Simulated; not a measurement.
# Li3Se8Sn3Zn2, r2SCAN: a self-consistent calculation at fixed positions

Program: an electronic-structure code (development build), plane waves with its own PAW datasets. The system is an isolated atom, molecule or cluster in a periodic box.

## Input

Lengths are in Å, energies in eV and positions fractional. Keys for the starting density, mixing and convergence are left out.

```yaml
crystal:
  lattice:
    - [15.529035, 0.0, 0.0]
    - [0.0, 13.86529, 0.0]
    - [0.0, 0.0, 15.309773]
  atoms:
    - { symbol: Li, position: [0.549574979, 0.589754346, 0.510661011] }
    - { symbol: Se, position: [0.532736239, 0.440345799, 0.592474782] }
    - { symbol: Sn, position: [0.595606666, 0.477678242, 0.741569392] }
    - { symbol: Se, position: [0.46992383, 0.714646145, 0.582367045] }
    - { symbol: Se, position: [0.64723463, 0.633157186, 0.735626189] }
    - { symbol: Li, position: [0.745218293, 0.653893895, 0.633343552] }
    - { symbol: Sn, position: [0.317219694, 0.682273089, 0.592289995] }
    - { symbol: Zn, position: [0.609151179, 0.31769088, 0.527834763] }
    - { symbol: Se, position: [0.472424717, 0.560938941, 0.368992357] }
    - { symbol: Li, position: [0.585920368, 0.584024909, 0.258430608] }
    - { symbol: Se, position: [0.254781707, 0.644669807, 0.451224556] }
    - { symbol: Sn, position: [0.42746677, 0.392585866, 0.360140829] }
    - { symbol: Se, position: [0.545462369, 0.285353855, 0.38961078] }
    - { symbol: Se, position: [0.69980071, 0.632202227, 0.486012556] }
    - { symbol: Se, position: [0.292259629, 0.539276125, 0.675074621] }
    - { symbol: Zn, position: [0.364029671, 0.666178647, 0.342860077] }
kpoints:
  mp_grid: { grid: [1, 1, 1], shift: [0.0, 0.0, 0.0] }
magnetization:
  spin_polarized: false
scf:
  occupations: { method: gaussian, width: 0.0277 }
  lower_state_search: "off"
hamiltonian:
  pseudopotentials: { kind: paw }
  xc: r2scan
total_charge: 1
basis:
  ecutwfc: 500
```

## Result

- Free energy: -69202.2037 eV per cell, -4325.1377 eV per atom (its zero depends on the PAW datasets)
- Energy extrapolated to zero smearing: -69202.1921 eV per cell
- Valence electrons: 202
- k-points at the start of the run: 1
- Spin: not polarised

Electrons near each atom are the smooth valence density's integral over a sphere (radii in Å: Li 1.40, Se 1.40, Sn 1.40, Zn 1.40). The spheres may overlap, only waves up to 11 Å⁻¹ are summed, and the values aren't ionic charges.

| Atom | Electrons |
|---|---|
| Li 1 | 2.98 |
| Se 2 | 15.09 |
| Sn 3 | 12.28 |
| Se 4 | 14.96 |
| Se 5 | 15.13 |
| Li 6 | 2.83 |
| Sn 7 | 12.37 |
| Zn 8 | 11.08 |
| Se 9 | 15.26 |
| Li 10 | 2.27 |
| Se 11 | 15.03 |
| Sn 12 | 12.23 |
| Se 13 | 15.08 |
| Se 14 | 14.82 |
| Se 15 | 14.89 |
| Zn 16 | 11.12 |

Long-wave Fourier components of the smooth valence density, as its integral over the cell times exp(-iG·r), in electrons:

| h k l | d, Å | Re | Im |
|---|---|---|---|
| 1 0 0 | 15.529 | -131 | -8.48 |
| 0 0 1 | 15.310 | -133 | 21.0 |
| 0 1 0 | 13.865 | -128 | 46.2 |
| 1 0 1 | 10.902 | 67.9 | 6.45 |
| 1 0 -1 | 10.902 | 100 | 18.0 |
| 1 1 0 | 10.343 | 106 | -4.25 |
| 1 -1 0 | 10.343 | 58.3 | 14.5 |
| 0 1 1 | 10.277 | 56.2 | -49.7 |
| 0 1 -1 | 10.277 | 99.2 | -9.44 |
| 1 1 1 | 8.570 | -44.4 | -4.97 |
| 1 1 -1 | 8.570 | -99.5 | -6.00 |
| 1 -1 1 | 8.570 | -28.3 | 2.69 |
| 1 -1 -1 | 8.570 | -20.5 | -23.7 |
| 2 0 0 | 7.764 | 15.7 | -14.6 |

This state isn't known to be the ground state.
